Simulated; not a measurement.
# Mn2Se2, r2SCAN: a self-consistent calculation at fixed positions

Program: an electronic-structure code (development build), plane waves with its own PAW datasets. The cell is a known structure type with other elements put in, at an estimated volume. It was generated, and needn't be a real material.

## Input

Lengths are in Å, energies in eV and positions fractional. Keys for the starting density, mixing and convergence are left out.

```yaml
crystal:
  lattice:
    - [5.55180503, 2.77590251, 2.77590251]
    - [2.77590251, 5.55180503, 2.77590251]
    - [2.77590251, 2.77590251, 5.55180503]
  atoms:
    - { symbol: Mn, position: [0.0, 0.0, 0.0], spin: 5.0 }
    - { symbol: Mn, position: [0.5, 0.5, 0.5], spin: -5.0 }
    - { symbol: Se, position: [0.25, 0.25, 0.25] }
    - { symbol: Se, position: [0.75, 0.75, 0.75] }
kpoints:
  mp_grid: { grid: [5, 5, 5], shift: [0.5, 0.5, 0.5] }
magnetization:
  spin_polarized: true
scf:
  occupations: { method: fermi_dirac, width: 0.0811 }
hamiltonian:
  pseudopotentials: { kind: paw }
  xc: r2scan
basis:
  ecutwfc: 500
```

## Result

- Free energy: -18767.7589 eV per cell, -4691.9397 eV per atom (its zero depends on the PAW datasets)
- Energy extrapolated to zero smearing: -18767.7589 eV per cell
- Valence electrons: 62
- k-points at the start of the run: 19
- Spin: collinear
- Total spin moment of the cell: about 0.0 μB

Electrons near each atom are the smooth valence density's integral over a sphere (radii in Å: Mn 1.40, Se 1.40). The spheres may overlap, only waves up to 11 Å⁻¹ are summed, and the values aren't ionic charges. The spin moments are the program's own, from other spheres that don't overlap.

| Atom | Electrons | Spin moment, μB |
|---|---|---|
| Mn 1 | 13.73 | 4.45 |
| Mn 2 | 13.73 | -4.45 |
| Se 3 | 15.12 | 0.00 |
| Se 4 | 15.12 | 0.00 |

Long-wave Fourier components of the smooth valence density, as its integral over the cell times exp(-iG·r), in electrons:

| h k l | d, Å | Re | Im |
|---|---|---|---|
| 0 1 1 | 3.205 | -1.46 | 0.00 |
| 1 0 1 | 3.205 | -1.46 | 0.00 |
| 1 1 0 | 3.205 | -1.46 | 0.00 |
| 2 2 2 | 3.205 | -1.45 | 0.00 |
| 1 1 2 | 2.776 | 40.3 | 0.00 |
| 1 2 1 | 2.776 | 40.3 | 0.00 |
| 2 1 1 | 2.776 | 40.3 | 0.00 |
| 0 1 -1 | 1.963 | 30.1 | 0.00 |
| 1 0 -1 | 1.963 | 30.1 | 0.00 |
| 1 -1 0 | 1.963 | 30.1 | 0.00 |
| 2 3 3 | 1.963 | 30.1 | 0.00 |
| 3 2 3 | 1.963 | 30.1 | 0.00 |
| 3 3 2 | 1.963 | 30.1 | 0.00 |
| 0 0 2 | 1.674 | -0.24 | 0.00 |

This state isn't known to be the ground state.
